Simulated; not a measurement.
# Ti4As4, r2SCAN +U: a self-consistent calculation at fixed positions

Program: an electronic-structure code (development build), plane waves with its own PAW datasets. The cell is a slab in vacuum. It was generated, and needn't be a real material.

## Input

Lengths are in Å, energies in eV and positions fractional. Keys for the starting density, mixing and convergence are left out.

```yaml
crystal:
  lattice:
    - [5.849929, 0.0, 0.0]
    - [-0.047391, -6.40222, 0.0]
    - [0.0, 0.0, 11.090273]
  atoms:
    - { symbol: Ti, position: [0.005191, 0.156698, 0.222022], spin: 1.0 }
    - { symbol: Ti, position: [0.983374, 0.831604, 0.065503], spin: 1.0 }
    - { symbol: Ti, position: [0.51411, 0.68243, 0.080163], spin: 1.0 }
    - { symbol: Ti, position: [0.501363, 0.308913, 0.224627], spin: 1.0 }
    - { symbol: As, position: [0.204089, 0.616948, 0.219846] }
    - { symbol: As, position: [0.806268, 0.382455, 0.081775] }
    - { symbol: As, position: [0.274944, 0.122025, 0.074826] }
    - { symbol: As, position: [0.68571, 0.878425, 0.218923] }
kpoints:
  mp_grid: { grid: [3, 3, 1], shift: [0.5, 0.5, 0.0] }
magnetization:
  spin_polarized: true
scf:
  occupations: { method: gaussian, width: 0.0265 }
hamiltonian:
  pseudopotentials: { kind: paw }
  xc: r2scan
  hubbard:
    projectors: all-electron-ortho-atomic
    sites: [{ species: Ti, l: d, u_eff: 4.77 }]
basis:
  ecutwfc: 500
```

## Result

- Free energy: -29460.6521 eV per cell, -3682.5815 eV per atom (its zero depends on the PAW datasets)
- Energy extrapolated to zero smearing: -29460.6513 eV per cell
- Valence electrons: 108
- k-points at the start of the run: 5
- Spin: collinear
- Total spin moment of the cell: about 6.7 μB

Electrons near each atom are the smooth valence density's integral over a sphere (radii in Å: Ti 1.40, As 1.40). The spheres may overlap, only waves up to 11 Å⁻¹ are summed, and the values aren't ionic charges. The spin moments are the program's own, from other spheres that don't overlap.

| Atom | Electrons | Spin moment, μB |
|---|---|---|
| Ti 1 | 11.07 | 1.34 |
| Ti 2 | 10.90 | 1.45 |
| Ti 3 | 11.07 | 1.09 |
| Ti 4 | 10.90 | 1.39 |
| As 5 | 14.17 | -0.06 |
| As 6 | 14.25 | -0.06 |
| As 7 | 14.38 | -0.14 |
| As 8 | 14.41 | -0.15 |

Long-wave Fourier components of the smooth valence density, as its integral over the cell times exp(-iG·r), in electrons:

| h k l | d, Å | Re | Im |
|---|---|---|---|
| 0 0 1 | 11.090 | 55.5 | -74.9 |
| 0 1 0 | 6.402 | 2.31 | 0.09 |
| 1 0 0 | 5.850 | 1.08 | 0.48 |
| 0 0 2 | 5.545 | -16.8 | -54.7 |
| 0 1 1 | 5.545 | 1.17 | -0.97 |
| 0 1 -1 | 5.545 | 1.42 | 1.30 |
| 1 0 1 | 5.174 | 2.67 | 1.67 |
| 1 0 -1 | 5.174 | 2.02 | -0.17 |
| 1 -1 0 | 4.335 | 8.12 | 1.53 |
| 1 1 0 | 4.303 | 3.39 | -2.46 |
| 0 1 2 | 4.191 | 0.04 | -0.12 |
| 0 1 -2 | 4.191 | 0.33 | 0.39 |
| 1 -1 1 | 4.037 | 15.4 | -14.6 |
| 1 -1 -1 | 4.037 | -4.13 | -5.91 |

A later search on this cell and these settings reached a state 13 meV per atom lower, so the state above isn't the ground state.
